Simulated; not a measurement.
# HgSe, r2SCAN: a self-consistent calculation at fixed positions

Program: an electronic-structure code (development build), plane waves with its own PAW datasets. The cell is a known structure type with other elements put in, at an estimated volume. It was generated, and needn't be a real material.

## Input

Lengths are in Å, energies in eV and positions fractional. Keys for the starting density, mixing and convergence are left out.

```yaml
crystal:
  lattice:
    - [0.0, 2.988249, 2.988249]
    - [2.988249, 0.0, 2.988249]
    - [2.988249, 2.988249, 0.0]
  atoms:
    - { symbol: Hg, position: [0.0, 0.0, 0.0] }
    - { symbol: Se, position: [0.25, 0.25, 0.25] }
kpoints:
  mp_grid: { grid: [5, 5, 5], shift: [0.0, 0.0, 0.0] }
magnetization:
  spin_polarized: false
scf:
  occupations: { method: methfessel_paxton, width: 0.1219 }
  lower_state_search: "off"
hamiltonian:
  pseudopotentials: { kind: paw }
  xc: r2scan
basis:
  ecutwfc: 500
```

## Result

- Free energy: -19306.3301 eV per cell, -9653.1650 eV per atom (its zero depends on the PAW datasets)
- Energy extrapolated to zero smearing: -19306.3299 eV per cell
- Valence electrons: 36
- k-points at the start of the run: 10
- Spin: not polarised

Electrons near each atom are the smooth valence density's integral over a sphere (radii in Å: Hg 1.40, Se 1.40). The spheres may overlap, only waves up to 11 Å⁻¹ are summed, and the values aren't ionic charges.

| Atom | Electrons |
|---|---|
| Hg 1 | 18.71 |
| Se 2 | 15.20 |

Long-wave Fourier components of the smooth valence density, as its integral over the cell times exp(-iG·r), in electrons:

| h k l | d, Å | Re | Im |
|---|---|---|---|
| 0 0 1 | 3.450 | 13.9 | -11.8 |
| 0 1 0 | 3.450 | 13.9 | -11.8 |
| 1 0 0 | 3.450 | 13.9 | -11.8 |
| 1 1 1 | 3.450 | 13.9 | 11.8 |
| 0 1 1 | 2.988 | 1.60 | 0.00 |
| 1 0 1 | 2.988 | 1.60 | 0.00 |
| 1 1 0 | 2.988 | 1.60 | 0.00 |
| 0 1 -1 | 2.113 | 16.7 | 0.00 |
| 1 0 -1 | 2.113 | 16.7 | 0.00 |
| 1 1 2 | 2.113 | 16.7 | 0.00 |
| 1 2 1 | 2.113 | 16.7 | 0.00 |
| 1 -1 0 | 2.113 | 16.7 | 0.00 |
| 2 1 1 | 2.113 | 16.7 | 0.00 |
| 0 1 2 | 1.802 | 6.48 | 6.95 |

This state isn't known to be the ground state.
